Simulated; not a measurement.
# Sr2Fe2O4, PBE +U with spin-orbit coupling: a self-consistent calculation at fixed positions

Program: an electronic-structure code (development build), plane waves with its own PAW datasets. The cell matches entry 4124111 of the Crystallography Open Database, at 0.985 times its volume per atom.

## Input

Lengths are in Å, energies in eV and positions fractional. Keys for the starting density, mixing and convergence are left out.

```yaml
crystal:
  lattice:
    - [3.971207, 0.0, 3.457516]
    - [0.0, 3.971207, 0.0]
    - [3.971207, 0.0, -3.457516]
  atoms:
    - { symbol: Sr, position: [0.0, 0.5, 0.5] }
    - { symbol: Sr, position: [0.5, 0.5, 0.0] }
    - { symbol: Fe, position: [0.0, 0.0, 0.0], spin: 4, spin_axis: [0.7542, 0.0, -0.65664] }
    - { symbol: Fe, position: [0.5, 0.0, 0.5], spin: -4, spin_axis: [0.7542, 0.0, -0.65664] }
    - { symbol: O, position: [0.25, 0.0, 0.25] }
    - { symbol: O, position: [0.75, 0.0, 0.75] }
    - { symbol: O, position: [0.0, 0.5, 0.0] }
    - { symbol: O, position: [0.5, 0.5, 0.5] }
kpoints:
  mp_grid: { grid: [4, 5, 4], shift: [0.0, 0.0, 0.0] }
magnetization:
  noncollinear: true
  spin_orbit: true
scf:
  occupations: { method: fermi_dirac }
hamiltonian:
  pseudopotentials: { kind: paw_fr }
  xc: pbe
  hubbard:
    projectors: all-electron-ortho-atomic
    sites: [{ species: Fe, l: d, u_eff: 3.5 }]
basis:
  ecutwfc: 420
```

## Result

- Free energy: -18323.5100 eV per cell, -2290.4387 eV per atom (its zero depends on the PAW datasets)
- Energy extrapolated to zero smearing: -18323.5051 eV per cell
- Valence electrons: 76
- k-points at the start of the run: 30
- Spin: spinor wavefunctions
- Total spin moment of the cell: about (0.0, 0.0, 0.0) μB

Electrons near each atom are the smooth valence density's integral over a sphere (radii in Å: Sr 1.40, Fe 1.40, O 0.95). The spheres may overlap, only waves up to 11 Å⁻¹ are summed, and the values aren't ionic charges. The spin moments are the program's own, under a smooth weight round each atom that overlaps its neighbours', so an atom can show some of a neighbour's spin and they needn't add up to the total.

| Atom | Electrons | Spin moment (x, y, z), μB |
|---|---|---|
| Sr 1 | 8.14 | 0.00, 0.00, 0.00 |
| Sr 2 | 8.14 | 0.00, 0.00, 0.00 |
| Fe 3 | 15.77 | 3.39, 0.00, -0.03 |
| Fe 4 | 15.77 | -3.39, 0.00, 0.03 |
| O 5 | 5.71 | 0.00, 0.00, 0.00 |
| O 6 | 5.71 | 0.00, 0.00, 0.00 |
| O 7 | 5.71 | 0.42, 0.00, 0.00 |
| O 8 | 5.71 | -0.42, 0.00, 0.00 |

Eigenvalues of the Hubbard occupation matrices (spin and orbital together):

- Fe 3 3d: 0.06 0.07 0.10 0.23 0.88 0.95 0.98 1.00 1.00 1.00
- Fe 4 3d: 0.06 0.07 0.10 0.23 0.88 0.95 0.98 1.00 1.00 1.00

Long-wave Fourier components of the smooth valence density, as its integral over the cell times exp(-iG·r), in electrons:

| h k l | d, Å | Re | Im |
|---|---|---|---|
| 0 1 0 | 3.971 | 13.3 | 0.00 |
| 1 0 1 | 3.971 | 13.3 | 0.00 |
| 1 0 -1 | 3.458 | 33.0 | 0.00 |
| 1 1 1 | 2.808 | 13.0 | 0.00 |
| 1 -1 1 | 2.808 | 13.0 | 0.00 |
| 0 0 2 | 2.608 | 28.4 | 0.00 |
| 1 1 -1 | 2.608 | 28.4 | 0.00 |
| 1 -1 -1 | 2.608 | 28.4 | 0.00 |
| 2 0 0 | 2.608 | 28.4 | 0.00 |
| 2 1 0 | 2.180 | -1.06 | 0.00 |
| 2 -1 0 | 2.180 | -1.06 | 0.00 |
| 0 1 2 | 2.180 | -1.06 | 0.00 |
| 0 1 -2 | 2.180 | -1.06 | 0.00 |
| 0 2 0 | 1.986 | 33.5 | 0.00 |

This state isn't known to be the ground state.
